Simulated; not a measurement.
# S6P2Hg2, a composed functional: a self-consistent calculation at fixed positions

Program: an electronic-structure code (development build), plane waves with its own PAW datasets. The cell matches entry 1537461 of the Crystallography Open Database, at 1.037 times its volume per atom.

## Input

Lengths are in Å, energies in eV and positions fractional. Keys for the starting density, mixing and convergence are left out.

```yaml
crystal:
  lattice:
    - [6.327485, 0.0, 0.0]
    - [-3.087037, 5.53493, 0.0]
    - [-1.950367, -1.981073, 6.654688]
  atoms:
    - { symbol: S, position: [0.0761, 0.3345, 0.1901] }
    - { symbol: S, position: [0.9239, 0.6655, 0.8099] }
    - { symbol: S, position: [0.2883, 0.2543, 0.7368] }
    - { symbol: S, position: [0.7117, 0.7457, 0.2632] }
    - { symbol: S, position: [0.5024, 0.1401, 0.2804] }
    - { symbol: S, position: [0.4976, 0.8599, 0.7196] }
    - { symbol: P, position: [0.4546, 0.4375, 0.3312] }
    - { symbol: P, position: [0.5454, 0.5625, 0.6688] }
    - { symbol: Hg, position: [0.8822, 0.2511, 0.661] }
    - { symbol: Hg, position: [0.1178, 0.7489, 0.339] }
kpoints:
  mp_grid: { grid: [4, 4, 3], shift: [0.5, 0.0, 0.5] }
magnetization:
  spin_polarized: false
scf:
  occupations: { method: fermi_dirac }
  lower_state_search: "off"
hamiltonian:
  pseudopotentials: { kind: paw }
  xc:
    exchange: { pbe: { weight: 1.0, kappa: 0.728, mu: 0.1027 } }
    correlation: pbe
basis:
  ecutwfc: 420
```

## Result

- Free energy: -33963.1033 eV per cell, -3396.3103 eV per atom (its zero depends on the PAW datasets)
- Energy extrapolated to zero smearing: -33963.1033 eV per cell
- Valence electrons: 86
- k-points at the start of the run: 24
- Spin: not polarised

Electrons near each atom are the smooth valence density's integral over a sphere (radii in Å: S 1.32, P 1.39, Hg 1.40). The spheres may overlap, only waves up to 11 Å⁻¹ are summed, and the values aren't ionic charges.

| Atom | Electrons |
|---|---|
| S 1 | 5.34 |
| S 2 | 5.34 |
| S 3 | 5.36 |
| S 4 | 5.36 |
| S 5 | 5.33 |
| S 6 | 5.33 |
| P 7 | 5.32 |
| P 8 | 5.32 |
| Hg 9 | 18.51 |
| Hg 10 | 18.51 |

Long-wave Fourier components of the smooth valence density, as the integral over the cell of the density times exp(-iG·r), in electrons:

| h k l | d, Å | Re | Im |
|---|---|---|---|
| 0 0 1 | 6.655 | -21.9 | 0.00 |
| 1 -1 0 | 5.432 | -13.5 | 0.00 |
| 0 1 0 | 5.305 | -5.72 | 0.00 |
| 1 0 0 | 5.129 | 15.0 | 0.00 |
| 1 0 -1 | 5.078 | 10.5 | 0.00 |
| 0 1 -1 | 4.882 | -20.4 | 0.00 |
| 1 -1 -1 | 4.436 | 25.7 | 0.00 |
| 1 -1 1 | 4.012 | -7.80 | 0.00 |
| 0 1 1 | 3.669 | 18.9 | 0.00 |
| 1 0 1 | 3.484 | -18.9 | 0.00 |
| 1 0 -2 | 3.436 | -18.3 | 0.00 |
| 0 0 2 | 3.327 | -29.5 | 0.00 |
| 0 1 -2 | 3.270 | 26.2 | 0.00 |
| 1 1 -1 | 3.197 | -29.9 | 0.00 |

This state isn't known to be the ground state.
